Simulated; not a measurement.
# F6PtNi, PBE +U with spin-orbit coupling: a self-consistent calculation at fixed positions

Program: an electronic-structure code (development build), plane waves with its own PAW datasets. The cell is a known structure type with other elements put in, at an estimated volume. It was generated, and needn't be a real material.

## Input

Lengths are in Å, energies in eV and positions fractional. Keys for the starting density, mixing and convergence are left out.

```yaml
crystal:
  lattice:
    - [5.037777, 0.0, 0.0]
    - [-2.518889, 4.362844, 0.0]
    - [0.0, -2.908559, 4.694664]
  atoms:
    - { symbol: F, position: [0.239, 0.888, 0.76] }
    - { symbol: F, position: [0.872, 0.111, 0.76] }
    - { symbol: F, position: [0.649, 0.521, 0.76] }
    - { symbol: F, position: [0.761, 0.112, 0.24] }
    - { symbol: F, position: [0.128, 0.889, 0.24] }
    - { symbol: F, position: [0.351, 0.479, 0.24] }
    - { symbol: Pt, position: [0.0, 0.0, 0.0] }
    - { symbol: Ni, position: [0.5, 0.0, 0.5], spin: 2, spin_axis: [1.0, 0.0, 0.0] }
kpoints:
  mp_grid: { grid: [4, 5, 4], shift: [0.5, 0.0, 0.0] }
magnetization:
  noncollinear: true
  spin_orbit: true
scf:
  occupations: { method: fermi_dirac }
hamiltonian:
  pseudopotentials: { kind: paw_fr }
  xc: pbe
  hubbard:
    projectors: all-electron-ortho-atomic
    sites: [{ species: Ni, l: d, u_eff: 4.91 }]
basis:
  ecutwfc: 420
```

## Result

- Free energy: -23242.0481 eV per cell, -2905.2560 eV per atom (its zero depends on the PAW datasets)
- Energy extrapolated to zero smearing: -23242.0481 eV per cell
- Valence electrons: 78
- k-points at the start of the run: 40
- Spin: spinor wavefunctions
- Total spin moment of the cell: about (2.0, 0.0, 0.0) μB

Electrons near each atom are the smooth valence density's integral over a sphere (radii in Å: F 0.96, Pt 1.40, Ni 1.38). The spheres may overlap, only waves up to 11 Å⁻¹ are summed, and the values aren't ionic charges. The spin moments are the program's own, under a smooth weight round each atom that overlaps its neighbours', so an atom can show some of a neighbour's spin and they needn't add up to the total.

| Atom | Electrons | Spin moment (x, y, z), μB |
|---|---|---|
| F 1 | 6.78 | 0.08, 0.00, 0.00 |
| F 2 | 6.78 | 0.08, 0.00, 0.00 |
| F 3 | 6.78 | 0.08, 0.00, 0.00 |
| F 4 | 6.78 | 0.08, 0.00, 0.00 |
| F 5 | 6.78 | 0.08, 0.00, 0.00 |
| F 6 | 6.78 | 0.08, 0.00, 0.00 |
| Pt 7 | 18.16 | 0.04, -0.01, 0.00 |
| Ni 8 | 17.35 | 1.75, -0.01, 0.00 |

Eigenvalues of the Hubbard occupation matrices (spin and orbital together):

- Ni 8 3d: 0.10 0.10 0.99 0.99 1.00 1.00 1.00 1.00 1.00 1.00

Long-wave Fourier components of the smooth valence density, as its integral over the cell times exp(-iG·r), in electrons:

| h k l | d, Å | Re | Im |
|---|---|---|---|
| 0 0 1 | 4.695 | 0.91 | 0.00 |
| 1 -1 0 | 4.168 | 0.30 | 0.00 |
| 1 0 0 | 4.168 | 0.30 | 0.00 |
| 0 1 -1 | 4.168 | 0.30 | 0.00 |
| 0 1 0 | 3.709 | 33.1 | 0.00 |
| 1 -1 1 | 3.709 | 33.1 | 0.00 |
| 1 0 -1 | 3.709 | 33.1 | 0.00 |
| 1 -1 -1 | 2.740 | 17.1 | 0.00 |
| 1 0 1 | 2.740 | 17.1 | 0.00 |
| 0 1 -2 | 2.740 | 17.1 | 0.00 |
| 1 -2 1 | 2.519 | 7.96 | 0.00 |
| 1 1 -1 | 2.519 | 7.96 | 0.00 |
| 2 -1 0 | 2.519 | 7.96 | 0.00 |
| 0 1 1 | 2.366 | -4.51 | 0.00 |

This state isn't known to be the ground state.
